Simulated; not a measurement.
# Tb2Mn2Ge2, a composed functional: a self-consistent calculation at fixed positions

Program: an electronic-structure code (development build), plane waves with its own PAW datasets. The cell is a known structure type with other elements put in, at an estimated volume. It was generated, and needn't be a real material.

## Input

Lengths are in Å, energies in eV and positions fractional. Keys for the starting density, mixing and convergence are left out.

```yaml
crystal:
  lattice:
    - [4.095384, 0.0, 0.0]
    - [0.0, 4.095384, 0.0]
    - [0.0, 0.0, 7.289314]
  atoms:
    - { symbol: Tb, position: [0.0, 0.5, 0.666] }
    - { symbol: Tb, position: [0.5, 0.0, 0.334] }
    - { symbol: Mn, position: [0.0, 0.0, 0.0] }
    - { symbol: Mn, position: [0.5, 0.5, 0.0] }
    - { symbol: Ge, position: [0.0, 0.5, 0.216] }
    - { symbol: Ge, position: [0.5, 0.0, 0.784] }
kpoints:
  mp_grid: { grid: [3, 3, 2], shift: [0, 0, 0] }
magnetization:
  spin_polarized: false
scf:
  occupations: { method: fermi_dirac }
hamiltonian:
  pseudopotentials: { kind: paw }
  xc: { preset: r2scan0, exx: 0.308 }
basis:
  ecutwfc: 500
```

## Result

The hybrid ran on the mesh above. Its free energy and density were then corrected to a 5×5×3 mesh, by adding the change that an r2SCAN run showed between the two meshes.

- Free energy: -36297.7237 eV per cell, -6049.6206 eV per atom (its zero depends on the PAW datasets)
- Valence electrons: 96
- Spin: not polarised

Electrons near each atom are the smooth valence density's integral over a sphere (radii in Å: Tb 1.40, Mn 1.40, Ge 1.40). The spheres may overlap, only waves up to 11 Å⁻¹ are summed, and the values aren't ionic charges.

| Atom | Electrons |
|---|---|
| Tb 1 | 16.62 |
| Tb 2 | 16.62 |
| Mn 3 | 14.49 |
| Mn 4 | 14.49 |
| Ge 5 | 13.20 |
| Ge 6 | 13.20 |

Long-wave Fourier components of the smooth valence density, as the integral over the cell of the density times exp(-iG·r), in electrons:

| h k l | d, Å | Re | Im |
|---|---|---|---|
| 0 0 1 | 7.289 | 16.4 | 0.00 |
| 0 1 0 | 4.095 | 0.00 | 0.04 |
| 0 0 2 | 3.645 | -9.51 | 0.00 |
| 0 1 1 | 3.571 | 0.01 | -1.43 |
| 0 1 -1 | 3.571 | 0.00 | 1.52 |
| 1 0 1 | 3.571 | -0.02 | 1.44 |
| 1 0 -1 | 3.571 | 0.02 | -1.44 |
| 1 1 0 | 2.896 | -21.0 | -0.03 |
| 1 -1 0 | 2.896 | -20.9 | -0.03 |
| 0 1 2 | 2.723 | 0.00 | 25.9 |
| 0 1 -2 | 2.723 | 0.00 | -25.8 |
| 1 0 2 | 2.723 | -0.04 | -25.9 |
| 1 0 -2 | 2.723 | 0.03 | 25.9 |
| 1 1 1 | 2.691 | 26.1 | -0.01 |

This state isn't known to be the ground state. Spin polarisation was switched off, and a magnetic state may lie much lower.
